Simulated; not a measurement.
# LaCo2B2, PBE: a self-consistent calculation at fixed positions

Program: an electronic-structure code (development build), plane waves with its own PAW datasets. The cell is strained, with displaced atoms. It was generated, and needn't be a real material.

## Input

Lengths are in Å, energies in eV and positions fractional. Keys for the starting density, mixing and convergence are left out.

```yaml
crystal:
  lattice:
    - [0.021294, 3.637602, 0.073228]
    - [3.551567, 0.021294, -0.052393]
    - [1.860439, 1.72601, -5.090916]
  atoms:
    - { symbol: La, position: [0.010569, 0.955018, 0.022164] }
    - { symbol: Co, position: [0.76002, 0.235689, 0.521267] }
    - { symbol: Co, position: [0.245128, 0.749481, 0.51714] }
    - { symbol: B, position: [0.272484, 0.390058, 0.223235] }
    - { symbol: B, position: [0.621243, 0.549394, 0.821101] }
kpoints:
  mp_grid: { grid: [5, 5, 4], shift: [0.5, 0.5, 0.5] }
magnetization:
  spin_polarized: false
scf:
  occupations: { method: fermi_dirac }
  lower_state_search: "off"
hamiltonian:
  pseudopotentials: { kind: paw }
  xc: pbe
basis:
  ecutwfc: 420
```

## Result

- Free energy: -16812.8892 eV per cell, -3362.5778 eV per atom (its zero depends on the PAW datasets)
- Energy extrapolated to zero smearing: -16812.8053 eV per cell
- Valence electrons: 51
- k-points at the start of the run: 50
- Spin: not polarised

Electrons near each atom are the smooth valence density's integral over a sphere (radii in Å: La 1.40, Co 1.39, B 1.15). The spheres may overlap, only waves up to 11 Å⁻¹ are summed, and the values aren't ionic charges.

| Atom | Electrons |
|---|---|
| La 1 | 8.58 |
| Co 2 | 16.81 |
| Co 3 | 16.70 |
| B 4 | 2.83 |
| B 5 | 2.63 |

Long-wave Fourier components of the smooth valence density, as its integral over the cell times exp(-iG·r), in electrons:

| h k l | d, Å | Re | Im |
|---|---|---|---|
| 0 0 1 | 5.096 | -21.3 | 2.41 |
| 1 0 0 | 3.469 | 4.96 | -0.90 |
| 0 1 1 | 3.384 | 1.72 | 0.67 |
| 1 0 1 | 3.381 | 0.06 | -1.45 |
| 0 1 0 | 3.322 | 3.00 | 0.85 |
| 1 1 1 | 2.556 | -18.2 | 3.06 |
| 0 0 2 | 2.548 | 23.4 | -5.80 |
| 1 0 -1 | 2.534 | 3.36 | 0.78 |
| 1 -1 0 | 2.524 | -18.4 | 0.74 |
| 0 1 2 | 2.492 | 3.97 | -0.10 |
| 1 0 2 | 2.433 | 3.72 | -1.30 |
| 0 1 -1 | 2.419 | 1.39 | 0.91 |
| 1 -1 -1 | 2.307 | 23.0 | 0.65 |
| 1 1 0 | 2.292 | 23.3 | 1.09 |

This state isn't known to be the ground state.
